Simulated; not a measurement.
# C2MgCdO6, PBE with spin-orbit coupling: a self-consistent calculation at fixed positions

Program: an electronic-structure code (development build), plane waves with its own PAW datasets. The cell is a crystal's, with a point defect. It was generated, and needn't be a real material.

## Input

Lengths are in Å, energies in eV and positions fractional. Keys for the starting density, mixing and convergence are left out.

```yaml
crystal:
  lattice:
    - [2.385257, 4.145532, -0.092941]
    - [-2.308566, 4.101254, -0.022225]
    - [-0.102744, -2.821498, 5.333125]
  atoms:
    - { symbol: C, position: [0.991946, 0.004049, 0.994375] }
    - { symbol: Mg, position: [0.493917, 0.50341, 0.504744] }
    - { symbol: Cd, position: [0.240741, 0.239789, 0.731459] }
    - { symbol: C, position: [0.750122, 0.754776, 0.269312] }
    - { symbol: O, position: [0.765055, 0.752558, 0.83574] }
    - { symbol: O, position: [0.316057, 0.771734, 0.838592] }
    - { symbol: O, position: [0.770374, 0.303745, 0.833023] }
    - { symbol: O, position: [0.240643, 0.234435, 0.169826] }
    - { symbol: O, position: [0.688822, 0.235402, 0.166441] }
    - { symbol: O, position: [0.235689, 0.690097, 0.158548] }
kpoints:
  mp_grid: { grid: [5, 5, 4], shift: [0.0, 0.5, 0.0] }
magnetization:
  noncollinear: true
  spin_orbit: true
scf:
  occupations: { method: fermi_dirac, width: 0.0294 }
hamiltonian:
  pseudopotentials: { kind: paw_fr }
  xc: pbe
basis:
  ecutwfc: 420
```

## Result

- Free energy: -14063.5930 eV per cell, -1406.3593 eV per atom (its zero depends on the PAW datasets)
- Energy extrapolated to zero smearing: -14063.5857 eV per cell
- Valence electrons: 74
- k-points at the start of the run: 51
- Spin: spinor wavefunctions, with every site's spin moment under 0.01 μB

Electrons near each atom are the smooth valence density's integral over a sphere (radii in Å: C 1.06, Mg 1.40, Cd 1.40, O 0.95). The spheres may overlap, only waves up to 11 Å⁻¹ are summed, and the values aren't ionic charges.

| Atom | Electrons |
|---|---|
| C 1 | 3.65 |
| Mg 2 | 9.31 |
| Cd 3 | 18.57 |
| C 4 | 2.81 |
| O 5 | 5.53 |
| O 6 | 5.49 |
| O 7 | 5.55 |
| O 8 | 5.46 |
| O 9 | 5.43 |
| O 10 | 5.45 |

Long-wave Fourier components of the smooth valence density, as its integral over the cell times exp(-iG·r), in electrons:

| h k l | d, Å | Re | Im |
|---|---|---|---|
| 0 0 1 | 5.292 | 8.92 | 14.3 |
| 1 1 -1 | 4.016 | -7.80 | 12.3 |
| 1 0 0 | 3.941 | -6.36 | -13.0 |
| 0 1 0 | 3.932 | -5.95 | -12.8 |
| 1 0 -1 | 3.709 | 0.56 | 0.72 |
| 1 1 0 | 3.618 | 0.24 | -2.08 |
| 0 1 -1 | 3.588 | 0.66 | 0.97 |
| 1 1 -2 | 2.899 | 14.9 | 0.15 |
| 0 1 1 | 2.850 | 14.8 | 2.01 |
| 1 0 1 | 2.800 | 14.5 | 2.20 |
| 0 0 2 | 2.646 | -16.9 | -2.53 |
| 1 0 -2 | 2.562 | 5.43 | 9.08 |
| 0 1 -2 | 2.483 | 4.71 | 10.3 |
| 1 1 1 | 2.483 | 6.39 | -9.79 |

A later search on this cell and these settings reached a state 4.6 meV per atom lower, so the state above isn't the ground state.
